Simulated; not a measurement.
# NaHF2, PBE: a self-consistent calculation at fixed positions

Program: an electronic-structure code (development build), plane waves with its own PAW datasets. The cell is strained, with displaced atoms. It was generated, and needn't be a real material.

## Input

Lengths are in Å, energies in eV and positions fractional. Keys for the starting density, mixing and convergence are left out.

```yaml
crystal:
  lattice:
    - [1.161015, -3.193628, -0.002098]
    - [0.005777, 1.808904, -2.88536]
    - [3.82094, 3.203302, -0.00179]
  atoms:
    - { symbol: Na, position: [0.026197, 0.003487, 0.998027] }
    - { symbol: H, position: [0.488402, 0.488125, 0.4823] }
    - { symbol: F, position: [0.388705, 0.55106, 0.256565] }
    - { symbol: F, position: [0.58078, 0.412591, 0.785042] }
kpoints:
  mp_grid: { grid: [6, 6, 4], shift: [0.5, 0.0, 0.0] }
magnetization:
  spin_polarized: false
scf:
  occupations: { method: fermi_dirac }
  lower_state_search: "off"
hamiltonian:
  pseudopotentials: { kind: paw }
  xc: pbe
basis:
  ecutwfc: 420
```

## Result

- Free energy: -3122.2262 eV per cell, -780.5565 eV per atom (its zero depends on the PAW datasets)
- Energy extrapolated to zero smearing: -3122.2262 eV per cell
- Valence electrons: 24
- k-points at the start of the run: 72
- Spin: not polarised

Electrons near each atom are the smooth valence density's integral over a sphere (radii in Å: Na 1.40, H 0.66, F 0.96). The spheres may overlap, only waves up to 11 Å⁻¹ are summed, and the values aren't ionic charges.

| Atom | Electrons |
|---|---|
| Na 1 | 8.58 |
| H 2 | 0.90 |
| F 3 | 6.81 |
| F 4 | 6.74 |

Long-wave Fourier components of the smooth valence density, as its integral over the cell times exp(-iG·r), in electrons:

| h k l | d, Å | Re | Im |
|---|---|---|---|
| 0 0 1 | 4.579 | 8.16 | -0.03 |
| 0 1 0 | 2.886 | -3.60 | -1.32 |
| 1 0 0 | 2.881 | -2.81 | -1.93 |
| 1 -1 -1 | 2.880 | -2.66 | -1.99 |
| 0 1 1 | 2.715 | 10.3 | -0.09 |
| 1 0 -1 | 2.708 | 11.7 | 0.05 |
| 1 -1 0 | 2.704 | 12.0 | -1.04 |
| 0 0 2 | 2.290 | -2.58 | 2.57 |
| 1 -1 -2 | 2.238 | 0.34 | -2.45 |
| 0 1 -1 | 2.237 | 1.76 | -1.31 |
| 1 0 1 | 2.236 | 0.32 | -0.60 |
| 0 1 2 | 2.013 | 12.8 | -1.24 |
| 1 0 -2 | 2.010 | 11.9 | 1.63 |
| 1 -1 1 | 2.007 | 12.2 | -1.84 |

This state isn't known to be the ground state.
